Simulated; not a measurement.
# Cu2Cr2Ge2, r2SCAN +U: a self-consistent calculation at fixed positions

Program: an electronic-structure code (development build), plane waves with its own PAW datasets. The cell is a known structure type with other elements put in, at an estimated volume. It was generated, and needn't be a real material.

## Input

Lengths are in Å, energies in eV and positions fractional. Keys for the starting density, mixing and convergence are left out.

```yaml
crystal:
  lattice:
    - [1.932831, 3.347758, 0.0]
    - [-1.932831, 3.347758, 0.0]
    - [0.0, 0.0, 6.457756]
  atoms:
    - { symbol: Cu, position: [0.3333, 0.3334, 0.7119] }
    - { symbol: Cu, position: [0.6666, 0.6667, 0.2119] }
    - { symbol: Cr, position: [0.0, 0.0, 0.0] }
    - { symbol: Cr, position: [0.0, 0.0, 0.5] }
    - { symbol: Ge, position: [0.3333, 0.3334, 0.2752] }
    - { symbol: Ge, position: [0.6666, 0.6667, 0.7752] }
kpoints:
  mp_grid: { grid: [5, 5, 3], shift: [0.0, 0.0, 0.5] }
magnetization:
  spin_polarized: false
scf:
  occupations: { method: fermi_dirac, width: 0.0162 }
  lower_state_search: "off"
hamiltonian:
  pseudopotentials: { kind: paw }
  xc: r2scan
  hubbard:
    projectors: all-electron-ortho-atomic
    sites:
      - { species: Cr, l: d, u_eff: 1.55 }
      - { species: Cu, l: d, u_eff: 5.42 }
basis:
  ecutwfc: 500
```

## Result

- Free energy: -28625.3769 eV per cell, -4770.8962 eV per atom (its zero depends on the PAW datasets)
- Energy extrapolated to zero smearing: -28625.3749 eV per cell
- Valence electrons: 94
- k-points at the start of the run: 24
- Spin: not polarised

Electrons near each atom are the smooth valence density's integral over a sphere (radii in Å: Cu 1.40, Cr 1.40, Ge 1.40). The spheres may overlap, only waves up to 11 Å⁻¹ are summed, and the values aren't ionic charges.

| Atom | Electrons |
|---|---|
| Cu 1 | 19.11 |
| Cu 2 | 19.11 |
| Cr 3 | 13.19 |
| Cr 4 | 13.19 |
| Ge 5 | 13.31 |
| Ge 6 | 13.31 |

Eigenvalues of the Hubbard occupation matrices (for one spin):

- Cu 1 3d: 0.96 0.96 0.99 0.99 0.99
- Cu 2 3d: 0.96 0.96 0.99 0.99 0.99
- Cr 3 3d: 0.27 0.47 0.47 0.72 0.72
- Cr 4 3d: 0.27 0.47 0.47 0.72 0.72

Long-wave Fourier components of the smooth valence density, as its integral over the cell times exp(-iG·r), in electrons:

| h k l | d, Å | Re | Im |
|---|---|---|---|
| 0 1 0 | 3.348 | -5.54 | 0.01 |
| 1 0 0 | 3.348 | -5.54 | -0.01 |
| 1 1 0 | 3.348 | -5.52 | 0.00 |
| 0 0 2 | 3.229 | -26.4 | -7.62 |
| 0 1 1 | 2.972 | 8.08 | 8.61 |
| 0 1 -1 | 2.972 | -8.07 | 8.62 |
| 1 0 1 | 2.972 | 8.07 | 8.62 |
| 1 0 -1 | 2.972 | -8.08 | 8.61 |
| 1 1 1 | 2.972 | -8.08 | -8.62 |
| 1 1 -1 | 2.972 | 8.08 | -8.62 |
| 0 1 2 | 2.324 | 34.3 | 3.31 |
| 0 1 -2 | 2.324 | 34.3 | -3.32 |
| 1 0 2 | 2.324 | 34.3 | 3.32 |
| 1 0 -2 | 2.324 | 34.3 | -3.31 |

A later search on this cell and these settings reached a state 10 meV per atom lower, so the state above isn't the ground state.
